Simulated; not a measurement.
# C3GeH8, PBE: a self-consistent calculation at fixed positions

Program: an electronic-structure code (development build), plane waves with its own PAW datasets. The system is an isolated atom, molecule or cluster in a periodic box.

## Input

Lengths are in Å, energies in eV and positions fractional. Keys for the starting density, mixing and convergence are left out.

```yaml
crystal:
  lattice:
    - [13.391536, 0.0, 0.0]
    - [0.0, 13.508333, 0.0]
    - [0.0, 0.0, 13.079383]
  atoms:
    - { symbol: C, position: [0.60599078, 0.584844053, 0.491161911] }
    - { symbol: C, position: [0.535083295, 0.560561332, 0.425692238] }
    - { symbol: Ge, position: [0.45387688, 0.442277431, 0.452355897] }
    - { symbol: C, position: [0.417125143, 0.436213507, 0.59402008] }
    - { symbol: H, position: [0.648388319, 0.651428455, 0.476431466] }
    - { symbol: H, position: [0.622382009, 0.543106911, 0.555158983] }
    - { symbol: H, position: [0.517706941, 0.602821884, 0.360003248] }
    - { symbol: H, position: [0.51681321, 0.348571545, 0.423764377] }
    - { symbol: H, position: [0.361670067, 0.441343525, 0.384720489] }
    - { symbol: H, position: [0.472475307, 0.467952704, 0.639996752] }
    - { symbol: H, position: [0.403124729, 0.357562105, 0.616028879] }
    - { symbol: H, position: [0.351611681, 0.474759439, 0.604665193] }
kpoints:
  mp_grid: { grid: [1, 1, 1], shift: [0.0, 0.0, 0.0] }
magnetization:
  spin_polarized: false
scf:
  occupations: { method: methfessel_paxton, width: 0.0117 }
  lower_state_search: "off"
hamiltonian:
  pseudopotentials: { kind: paw }
  xc: pbe
basis:
  ecutwfc: 420
```

## Result

- Free energy: -5174.3026 eV per cell, -431.1919 eV per atom (its zero depends on the PAW datasets)
- Energy extrapolated to zero smearing: -5174.3026 eV per cell
- Valence electrons: 34
- k-points at the start of the run: 1
- Spin: not polarised

Electrons near each atom are the smooth valence density's integral over a sphere (radii in Å: C 1.06, Ge 1.40, H 0.66). The spheres may overlap, only waves up to 11 Å⁻¹ are summed, and the values aren't ionic charges.

| Atom | Electrons |
|---|---|
| C 1 | 4.67 |
| C 2 | 4.48 |
| Ge 3 | 13.72 |
| C 4 | 4.58 |
| H 5 | 0.88 |
| H 6 | 0.95 |
| H 7 | 0.91 |
| H 8 | 0.68 |
| H 9 | 0.70 |
| H 10 | 0.92 |
| H 11 | 0.84 |
| H 12 | 0.95 |

Long-wave Fourier components of the smooth valence density, as its integral over the cell times exp(-iG·r), in electrons:

| h k l | d, Å | Re | Im |
|---|---|---|---|
| 0 1 0 | 13.508 | -29.6 | -3.60 |
| 1 0 0 | 13.392 | -29.6 | -3.17 |
| 0 0 1 | 13.079 | -29.9 | -3.55 |
| 1 1 0 | 9.510 | 20.7 | 6.87 |
| 1 -1 0 | 9.510 | 31.1 | -0.40 |
| 0 1 1 | 9.396 | 26.8 | 6.02 |
| 0 1 -1 | 9.396 | 25.3 | -0.10 |
| 1 0 1 | 9.357 | 26.9 | 5.88 |
| 1 0 -1 | 9.357 | 25.0 | -1.37 |
| 1 1 1 | 7.692 | -19.4 | -8.64 |
| 1 1 -1 | 7.692 | -16.9 | -2.43 |
| 1 -1 1 | 7.692 | -27.5 | -2.47 |
| 1 -1 -1 | 7.692 | -27.2 | 3.86 |
| 0 2 0 | 6.754 | 19.1 | 6.31 |

This state isn't known to be the ground state.
